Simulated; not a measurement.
# NiTe, PBE: a self-consistent calculation at fixed positions

Program: an electronic-structure code (development build), plane waves with its own PAW datasets. The cell is a known structure type with other elements put in, at an estimated volume. It was generated, and needn't be a real material.

## Input

Lengths are in Å, energies in eV and positions fractional. Keys for the starting density, mixing and convergence are left out.

```yaml
crystal:
  lattice:
    - [0.0, 2.84345743, 2.84345743]
    - [2.84345743, 0.0, 2.84345743]
    - [2.84345743, 2.84345743, 0.0]
  atoms:
    - { symbol: Ni, position: [0.0, 0.0, 0.0], spin: 2.0 }
    - { symbol: Te, position: [0.5, 0.5, 0.5] }
kpoints:
  mp_grid: { grid: [6, 6, 6], shift: [0.0, 0.0, 0.0] }
magnetization:
  spin_polarized: true
scf:
  occupations: { method: fermi_dirac }
hamiltonian:
  pseudopotentials: { kind: paw }
  xc: pbe
basis:
  ecutwfc: 420
```

## Result

- Free energy: -12819.4308 eV per cell, -6409.7154 eV per atom (its zero depends on the PAW datasets)
- Energy extrapolated to zero smearing: -12819.4004 eV per cell
- Valence electrons: 34
- k-points at the start of the run: 16
- Spin: collinear, with every site's spin moment under 0.01 μB

Electrons near each atom are the smooth valence density's integral over a sphere (radii in Å: Ni 1.38, Te 1.40). The spheres may overlap, only waves up to 11 Å⁻¹ are summed, and the values aren't ionic charges.

| Atom | Electrons |
|---|---|
| Ni 1 | 17.25 |
| Te 2 | 13.89 |

Long-wave Fourier components of the smooth valence density, as the integral over the cell of the density times exp(-iG·r), in electrons:

| h k l | d, Å | Re | Im |
|---|---|---|---|
| 0 0 1 | 3.283 | 4.09 | 0.00 |
| 0 1 0 | 3.283 | 4.09 | 0.00 |
| 1 0 0 | 3.283 | 4.09 | 0.00 |
| 1 1 1 | 3.283 | 4.09 | 0.00 |
| 0 1 1 | 2.844 | 22.1 | 0.00 |
| 1 0 1 | 2.844 | 22.1 | 0.00 |
| 1 1 0 | 2.844 | 22.1 | 0.00 |
| 0 1 -1 | 2.011 | 16.6 | 0.00 |
| 1 0 -1 | 2.011 | 16.6 | 0.00 |
| 1 1 2 | 2.011 | 16.6 | 0.00 |
| 1 2 1 | 2.011 | 16.6 | 0.00 |
| 1 -1 0 | 2.011 | 16.6 | 0.00 |
| 2 1 1 | 2.011 | 16.6 | 0.00 |
| 0 1 2 | 1.715 | 4.35 | 0.00 |

This state isn't known to be the ground state.
